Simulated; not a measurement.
# Dy2O2Ag2, B3LYP5: a self-consistent calculation at fixed positions

Program: an electronic-structure code (development build), plane waves with its own PAW datasets. The cell is a known structure type with other elements put in, at an estimated volume. It was generated, and needn't be a real material.

## Input

Lengths are in Å, energies in eV and positions fractional. Keys for the starting density, mixing and convergence are left out.

```yaml
crystal:
  lattice:
    - [3.74199, 0.0, 0.0]
    - [0.0, 3.74199, 0.0]
    - [0.0, 0.0, 6.324855]
  atoms:
    - { symbol: Dy, position: [0.0, 0.5, 0.18], spin: 5.0 }
    - { symbol: Dy, position: [0.5, 0.0, 0.82], spin: -5.0 }
    - { symbol: O, position: [0.0, 0.0, 0.0] }
    - { symbol: O, position: [0.5, 0.5, 0.0] }
    - { symbol: Ag, position: [0.0, 0.5, 0.64] }
    - { symbol: Ag, position: [0.5, 0.0, 0.36] }
kpoints:
  mp_grid: { grid: [5, 5, 3], shift: [0, 0, 0] }
magnetization:
  spin_polarized: true
scf:
  occupations: { method: fermi_dirac, width: 0.0333 }
hamiltonian:
  pseudopotentials: { kind: paw }
  xc: b3lyp5
basis:
  ecutwfc: 420
```

## Result

- Free energy: -37561.2815 eV per cell, -6260.2136 eV per atom (its zero depends on the PAW datasets)
- Energy extrapolated to zero smearing: -37561.2814 eV per cell
- Valence electrons: 90
- k-points at the start of the run: 12
- Spin: collinear
- Total spin moment of the cell: about 0.0 μB

Electrons near each atom are the smooth valence density's integral over a sphere (radii in Å: Dy 1.40, O 0.95, Ag 1.40). The spheres may overlap, only waves up to 11 Å⁻¹ are summed, and the values aren't ionic charges. The spin moments are the program's own, from other spheres that don't overlap.

| Atom | Electrons | Spin moment, μB |
|---|---|---|
| Dy 1 | 18.13 | 4.91 |
| Dy 2 | 18.13 | -4.91 |
| O 3 | 5.86 | 0.00 |
| O 4 | 5.86 | 0.00 |
| Ag 5 | 18.26 | -0.01 |
| Ag 6 | 18.26 | 0.00 |

Long-wave Fourier components of the smooth valence density, as its integral over the cell times exp(-iG·r), in electrons:

| h k l | d, Å | Re | Im |
|---|---|---|---|
| 0 0 1 | 6.325 | 4.32 | 0.00 |
| 0 1 1 | 3.221 | 0.00 | 3.36 |
| 0 1 -1 | 3.221 | 0.00 | -3.35 |
| 1 0 1 | 3.221 | 0.00 | -3.36 |
| 1 0 -1 | 3.221 | 0.00 | 3.35 |
| 0 0 2 | 3.162 | -12.0 | 0.00 |
| 1 1 0 | 2.646 | -37.2 | 0.00 |
| 1 -1 0 | 2.646 | -37.3 | 0.00 |
| 1 1 1 | 2.441 | 12.3 | 0.00 |
| 1 1 -1 | 2.441 | 12.3 | 0.00 |
| 1 -1 1 | 2.441 | 12.3 | 0.00 |
| 1 -1 -1 | 2.441 | 12.3 | 0.00 |
| 0 1 2 | 2.415 | 0.00 | 36.8 |
| 0 1 -2 | 2.415 | 0.00 | -36.8 |

This state isn't known to be the ground state. A hybrid can settle in a wrong state on a partly filled d or f shell, so these values are doubtful.
